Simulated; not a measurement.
# Yb4Ge8Zr4, a composed functional: a self-consistent calculation at fixed positions

Program: an electronic-structure code (development build), plane waves with its own PAW datasets. The cell is a known structure type with other elements put in, at an estimated volume. It was generated, and needn't be a real material.

## Input

Lengths are in Å, energies in eV and positions fractional. Keys for the starting density, mixing and convergence are left out.

```yaml
crystal:
  lattice:
    - [8.187374, 0.0, 0.0]
    - [0.0, 4.003862, 0.0]
    - [0.0, 0.0, 10.853246]
  atoms:
    - { symbol: Yb, position: [0.13469, 0.25, 0.36364] }
    - { symbol: Yb, position: [0.36531, 0.75, 0.86364] }
    - { symbol: Yb, position: [0.63469, 0.25, 0.13636] }
    - { symbol: Yb, position: [0.86531, 0.75, 0.63636] }
    - { symbol: Ge, position: [0.15428, 0.25, 0.68111] }
    - { symbol: Ge, position: [0.34572, 0.75, 0.18111] }
    - { symbol: Ge, position: [0.65428, 0.25, 0.81889] }
    - { symbol: Ge, position: [0.84572, 0.75, 0.31889] }
    - { symbol: Ge, position: [0.23285, 0.25, 0.06243] }
    - { symbol: Ge, position: [0.26715, 0.75, 0.56243] }
    - { symbol: Ge, position: [0.73285, 0.25, 0.43757] }
    - { symbol: Ge, position: [0.76715, 0.75, 0.93757] }
    - { symbol: Zr, position: [0.489, 0.25, 0.6113] }
    - { symbol: Zr, position: [0.011, 0.75, 0.1113] }
    - { symbol: Zr, position: [0.989, 0.25, 0.8887] }
    - { symbol: Zr, position: [0.511, 0.75, 0.3887] }
kpoints:
  mp_grid: { grid: [3, 5, 2], shift: [0.0, 0.0, 0.0] }
magnetization:
  spin_polarized: false
scf:
  occupations: { method: fermi_dirac }
  lower_state_search: "off"
hamiltonian:
  pseudopotentials: { kind: paw }
  xc: { exchange: { rpbe: 0.17, rpw86: 0.83 }, correlation: pbesol }
basis:
  ecutwfc: 420
```

## Result

- Free energy: -107004.9928 eV per cell, -6687.8121 eV per atom (its zero depends on the PAW datasets)
- Energy extrapolated to zero smearing: -107004.6834 eV per cell
- Valence electrons: 256
- k-points at the start of the run: 12
- Spin: not polarised

Electrons near each atom are the smooth valence density's integral over a sphere (radii in Å: Yb 1.40, Ge 1.40, Zr 1.40). The spheres may overlap, only waves up to 11 Å⁻¹ are summed, and the values aren't ionic charges.

| Atom | Electrons |
|---|---|
| Yb 1 | 22.01 |
| Yb 2 | 22.01 |
| Yb 3 | 22.01 |
| Yb 4 | 22.01 |
| Ge 5 | 13.17 |
| Ge 6 | 13.17 |
| Ge 7 | 13.17 |
| Ge 8 | 13.17 |
| Ge 9 | 13.20 |
| Ge 10 | 13.20 |
| Ge 11 | 13.20 |
| Ge 12 | 13.20 |
| Zr 13 | 10.14 |
| Zr 14 | 10.14 |
| Zr 15 | 10.14 |
| Zr 16 | 10.14 |

Long-wave Fourier components of the smooth valence density, as its integral over the cell times exp(-iG·r), in electrons:

| h k l | d, Å | Re | Im |
|---|---|---|---|
| 1 0 1 | 6.536 | -13.7 | 0.00 |
| 1 0 -1 | 6.536 | -13.7 | 0.00 |
| 0 0 2 | 5.427 | -2.42 | 0.00 |
| 1 0 2 | 4.523 | -5.60 | 0.00 |
| 1 0 -2 | 4.523 | 5.60 | 0.00 |
| 2 0 0 | 4.094 | -37.7 | 0.00 |
| 2 0 1 | 3.830 | -24.8 | 0.00 |
| 2 0 -1 | 3.830 | 24.8 | 0.00 |
| 0 1 1 | 3.756 | -13.6 | 0.00 |
| 0 1 -1 | 3.756 | 13.6 | 0.00 |
| 1 1 1 | 3.414 | 12.1 | 0.00 |
| 1 1 -1 | 3.414 | 12.1 | 0.00 |
| 1 -1 1 | 3.414 | -12.1 | 0.00 |
| 1 -1 -1 | 3.414 | -12.1 | 0.00 |

This state isn't known to be the ground state.
